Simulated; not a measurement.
# TeGe, LDA with spin-orbit coupling: a self-consistent calculation at fixed positions

Program: an electronic-structure code (development build), plane waves with its own PAW datasets. The cell matches entry 4031683 of the Crystallography Open Database, at 0.966 times its volume per atom.

## Input

Lengths are in Å, energies in eV and positions fractional. Keys for the starting density, mixing and convergence are left out.

```yaml
crystal:
  lattice:
    - [0.0, 2.97547055, 2.97547055]
    - [2.97547055, 0.0, 2.97547055]
    - [2.97547055, 2.97547055, 0.0]
  atoms:
    - { symbol: Te, position: [0.5, 0.5, 0.5] }
    - { symbol: Ge, position: [0.0, 0.0, 0.0] }
kpoints:
  mp_grid: { grid: [5, 5, 5], shift: [0.0, 0.0, 0.0] }
magnetization:
  noncollinear: true
  spin_orbit: true
scf:
  occupations: { method: fermi_dirac }
hamiltonian:
  pseudopotentials: { kind: paw_fr }
  xc: lda
basis:
  ecutwfc: 420
```

## Result

- Free energy: -11045.7574 eV per cell, -5522.8787 eV per atom (its zero depends on the PAW datasets)
- Energy extrapolated to zero smearing: -11045.7527 eV per cell
- Valence electrons: 30
- k-points at the start of the run: 10
- Spin: spinor wavefunctions, with every site's spin moment under 0.01 μB

Electrons near each atom are the smooth valence density's integral over a sphere (radii in Å: Te 1.40, Ge 1.40). The spheres may overlap, only waves up to 11 Å⁻¹ are summed, and the values aren't ionic charges.

| Atom | Electrons |
|---|---|
| Te 1 | 14.08 |
| Ge 2 | 12.68 |

Long-wave Fourier components of the smooth valence density, as its integral over the cell times exp(-iG·r), in electrons:

| h k l | d, Å | Re | Im |
|---|---|---|---|
| 0 0 1 | 3.436 | -0.16 | 0.00 |
| 0 1 0 | 3.436 | -0.16 | 0.00 |
| 1 0 0 | 3.436 | -0.16 | 0.00 |
| 1 1 1 | 3.436 | -0.16 | 0.00 |
| 0 1 1 | 2.975 | 18.9 | 0.00 |
| 1 0 1 | 2.975 | 18.9 | 0.00 |
| 1 1 0 | 2.975 | 18.9 | 0.00 |
| 0 1 -1 | 2.104 | 14.0 | 0.00 |
| 1 0 -1 | 2.104 | 14.0 | 0.00 |
| 1 1 2 | 2.104 | 14.0 | 0.00 |
| 1 2 1 | 2.104 | 14.0 | 0.00 |
| 1 -1 0 | 2.104 | 14.0 | 0.00 |
| 2 1 1 | 2.104 | 14.0 | 0.00 |
| 0 1 2 | 1.794 | 1.56 | 0.00 |

This state isn't known to be the ground state.
